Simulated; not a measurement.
# Se8RbCr4, PBE: a self-consistent calculation at fixed positions

Program: an electronic-structure code (development build), plane waves with its own PAW datasets. The cell is a known structure type with other elements put in, then strained and with its atoms displaced. It was generated, and needn't be a real material.

## Input

Lengths are in Å, energies in eV and positions fractional. Keys for the starting density, mixing and convergence are left out.

```yaml
crystal:
  lattice:
    - [0.105119, 3.793332, -0.031618]
    - [-0.2135, -1.969523, 8.696262]
    - [8.673107, -1.64757, -0.20218]
  atoms:
    - { symbol: Se, position: [0.154304, 0.621628, 0.675767] }
    - { symbol: Se, position: [0.880476, 0.397538, 0.323432] }
    - { symbol: Se, position: [0.149126, 0.327728, 0.926588] }
    - { symbol: Se, position: [0.775645, 0.651643, 0.05768] }
    - { symbol: Rb, position: [0.550729, 0.000948, 0.998438] }
    - { symbol: Se, position: [0.534434, 0.726791, 0.378379] }
    - { symbol: Se, position: [0.443691, 0.298432, 0.602985] }
    - { symbol: Cr, position: [0.162483, 0.806973, 0.495216] }
    - { symbol: Cr, position: [0.82058, 0.162751, 0.494857] }
    - { symbol: Se, position: [0.209169, 0.068065, 0.350014] }
    - { symbol: Se, position: [0.862965, 0.948157, 0.637435] }
    - { symbol: Cr, position: [0.363612, 0.498178, 0.176007] }
    - { symbol: Cr, position: [0.637543, 0.519965, 0.789707] }
kpoints:
  mp_grid: { grid: [5, 2, 2], shift: [0.0, 0.5, 0.5] }
magnetization:
  spin_polarized: false
scf:
  occupations: { method: fermi_dirac }
  lower_state_search: "off"
hamiltonian:
  pseudopotentials: { kind: paw }
  xc: pbe
basis:
  ecutwfc: 420
```

## Result

- Free energy: -60532.9292 eV per cell, -4656.3792 eV per atom (its zero depends on the PAW datasets)
- Energy extrapolated to zero smearing: -60532.5782 eV per cell
- Valence electrons: 193
- k-points at the start of the run: 10
- Spin: not polarised

Electrons near each atom are the smooth valence density's integral over a sphere (radii in Å: Se 1.40, Rb 1.40, Cr 1.40). The spheres may overlap, only waves up to 11 Å⁻¹ are summed, and the values aren't ionic charges.

| Atom | Electrons |
|---|---|
| Se 1 | 15.26 |
| Se 2 | 15.02 |
| Se 3 | 14.90 |
| Se 4 | 15.12 |
| Rb 5 | 7.45 |
| Se 6 | 15.31 |
| Se 7 | 15.12 |
| Cr 8 | 13.96 |
| Cr 9 | 13.74 |
| Se 10 | 15.12 |
| Se 11 | 15.16 |
| Cr 12 | 13.45 |
| Cr 13 | 13.43 |

Long-wave Fourier components of the smooth valence density, as its integral over the cell times exp(-iG·r), in electrons:

| h k l | d, Å | Re | Im |
|---|---|---|---|
| 0 0 1 | 8.710 | -36.9 | -0.50 |
| 0 1 0 | 8.673 | -24.4 | 1.97 |
| 0 1 -1 | 6.282 | -29.6 | 0.87 |
| 0 1 1 | 6.018 | -26.7 | -2.17 |
| 0 0 2 | 4.355 | 11.9 | -0.47 |
| 0 2 0 | 4.337 | 2.64 | -5.51 |
| 0 1 -2 | 3.961 | 13.9 | -6.21 |
| 0 2 -1 | 3.950 | 24.0 | -1.71 |
| 0 1 2 | 3.827 | 39.0 | 2.91 |
| 0 2 1 | 3.817 | 14.9 | -2.38 |
| 1 -1 0 | 3.679 | 17.5 | 5.01 |
| 1 0 0 | 3.643 | 4.14 | -1.44 |
| 1 -1 -1 | 3.585 | 11.7 | 0.76 |
| 1 0 -1 | 3.577 | -5.62 | 0.43 |

This state isn't known to be the ground state.
